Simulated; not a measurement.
# HoGe6Re6, a composed functional: a self-consistent calculation at fixed positions

Program: an electronic-structure code (development build), plane waves with its own PAW datasets. The cell is a known structure type with other elements put in, at an estimated volume. It was generated, and needn't be a real material.

## Input

Lengths are in Å, energies in eV and positions fractional. Keys for the starting density, mixing and convergence are left out.

```yaml
crystal:
  lattice:
    - [2.663557, 4.613411, 0.0]
    - [-2.663557, 4.613411, 0.0]
    - [0.0, 0.0, 8.547799]
  atoms:
    - { symbol: Ho, position: [0.0, 0.0, 0.0] }
    - { symbol: Ge, position: [0.3333, 0.3334, 0.5] }
    - { symbol: Ge, position: [0.6666, 0.6667, 0.5] }
    - { symbol: Ge, position: [0.3333, 0.3334, 0.0] }
    - { symbol: Ge, position: [0.6666, 0.6667, 0.0] }
    - { symbol: Ge, position: [0.0, 0.0, 0.346] }
    - { symbol: Ge, position: [0.0, 0.0, 0.654] }
    - { symbol: Re, position: [0.5, 0.5, 0.259] }
    - { symbol: Re, position: [0.5, 0.0, 0.259] }
    - { symbol: Re, position: [0.0, 0.5, 0.259] }
    - { symbol: Re, position: [0.0, 0.5, 0.741] }
    - { symbol: Re, position: [0.5, 0.0, 0.741] }
    - { symbol: Re, position: [0.5, 0.5, 0.741] }
kpoints:
  mp_grid: { grid: [4, 4, 2], shift: [0.0, 0.0, 0.0] }
magnetization:
  spin_polarized: false
scf:
  occupations: { method: fermi_dirac, width: 0.0488 }
  lower_state_search: "off"
hamiltonian:
  pseudopotentials: { kind: paw }
  xc:
    exchange: { pbe: { weight: 1.0, kappa: 1.033, mu: 0.1801 } }
    correlation: pbe
basis:
  ecutwfc: 420
```

## Result

- Free energy: -101816.6376 eV per cell, -7832.0490 eV per atom (its zero depends on the PAW datasets)
- Energy extrapolated to zero smearing: -101816.4918 eV per cell
- Valence electrons: 195
- k-points at the start of the run: 14
- Spin: not polarised

Electrons near each atom are the smooth valence density's integral over a sphere (radii in Å: Ho 1.40, Ge 1.40, Re 1.40). The spheres may overlap, only waves up to 11 Å⁻¹ are summed, and the values aren't ionic charges.

| Atom | Electrons |
|---|---|
| Ho 1 | 19.06 |
| Ge 2 | 13.42 |
| Ge 3 | 13.42 |
| Ge 4 | 13.22 |
| Ge 5 | 13.22 |
| Ge 6 | 13.06 |
| Ge 7 | 13.06 |
| Re 8 | 13.92 |
| Re 9 | 13.92 |
| Re 10 | 13.92 |
| Re 11 | 13.92 |
| Re 12 | 13.92 |
| Re 13 | 13.92 |

Long-wave Fourier components of the smooth valence density, as its integral over the cell times exp(-iG·r), in electrons:

| h k l | d, Å | Re | Im |
|---|---|---|---|
| 0 0 1 | 8.548 | -0.05 | 0.00 |
| 0 1 0 | 4.613 | -5.89 | 0.01 |
| 1 0 0 | 4.613 | -5.89 | -0.01 |
| 1 1 0 | 4.613 | -5.88 | 0.00 |
| 0 0 2 | 4.274 | -11.5 | 0.00 |
| 0 1 1 | 4.060 | 4.66 | 0.00 |
| 0 1 -1 | 4.060 | 4.66 | 0.00 |
| 1 0 1 | 4.060 | 4.66 | 0.00 |
| 1 0 -1 | 4.060 | 4.66 | 0.00 |
| 1 1 1 | 4.060 | 4.66 | 0.00 |
| 1 1 -1 | 4.060 | 4.66 | 0.00 |
| 0 1 2 | 3.135 | 4.32 | 0.01 |
| 0 1 -2 | 3.135 | 4.32 | 0.01 |
| 1 0 2 | 3.135 | 4.32 | -0.01 |

This state isn't known to be the ground state.
